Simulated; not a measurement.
# NdBi, PBE: a self-consistent calculation at fixed positions

Program: an electronic-structure code (development build), plane waves with its own PAW datasets. The cell is disordered. It was generated, and needn't be a real material.

## Input

Lengths are in Å, energies in eV and positions fractional. Keys for the starting density, mixing and convergence are left out.

```yaml
crystal:
  lattice:
    - [4.024988, 0.377068, -0.046908]
    - [-0.721695, 3.870668, -0.364956]
    - [-0.283238, 0.830335, 4.115021]
  atoms:
    - { symbol: Nd, position: [0.460807, 0.721689, 0.948956] }
    - { symbol: Bi, position: [0.892672, 0.206287, 0.424403] }
kpoints:
  mp_grid: { grid: [5, 5, 4], shift: [0.0, 0.5, 0.5] }
magnetization:
  spin_polarized: false
scf:
  occupations: { method: fermi_dirac }
  lower_state_search: "off"
hamiltonian:
  pseudopotentials: { kind: paw }
  xc: pbe
basis:
  ecutwfc: 420
```

## Result

- Free energy: -19727.3044 eV per cell, -9863.6522 eV per atom (its zero depends on the PAW datasets)
- Energy extrapolated to zero smearing: -19726.9760 eV per cell
- Valence electrons: 29
- k-points at the start of the run: 50
- Spin: not polarised

Electrons near each atom are the smooth valence density's integral over a sphere (radii in Å: Nd 1.40, Bi 1.40). The spheres may overlap, only waves up to 11 Å⁻¹ are summed, and the values aren't ionic charges.

| Atom | Electrons |
|---|---|
| Nd 1 | 11.49 |
| Bi 2 | 12.94 |

Long-wave Fourier components of the smooth valence density, as its integral over the cell times exp(-iG·r), in electrons:

| h k l | d, Å | Re | Im |
|---|---|---|---|
| 0 0 1 | 4.174 | -0.80 | -1.99 |
| 1 0 0 | 4.022 | -0.48 | 4.34 |
| 0 1 0 | 3.914 | 1.23 | -1.28 |
| 0 1 1 | 3.027 | -8.61 | 11.7 |
| 1 0 -1 | 2.972 | -14.1 | -1.06 |
| 1 -1 0 | 2.929 | -3.43 | 13.5 |
| 1 0 1 | 2.826 | -8.12 | -9.94 |
| 0 1 -1 | 2.710 | 2.19 | 12.4 |
| 1 1 0 | 2.695 | 7.94 | -9.20 |
| 1 -1 -1 | 2.545 | 0.82 | -1.35 |
| 1 1 1 | 2.309 | -2.41 | -2.46 |
| 1 -1 1 | 2.274 | 2.45 | 0.58 |
| 1 1 -1 | 2.222 | -1.91 | 0.44 |
| 0 0 2 | 2.087 | 5.55 | 5.90 |

This state isn't known to be the ground state.
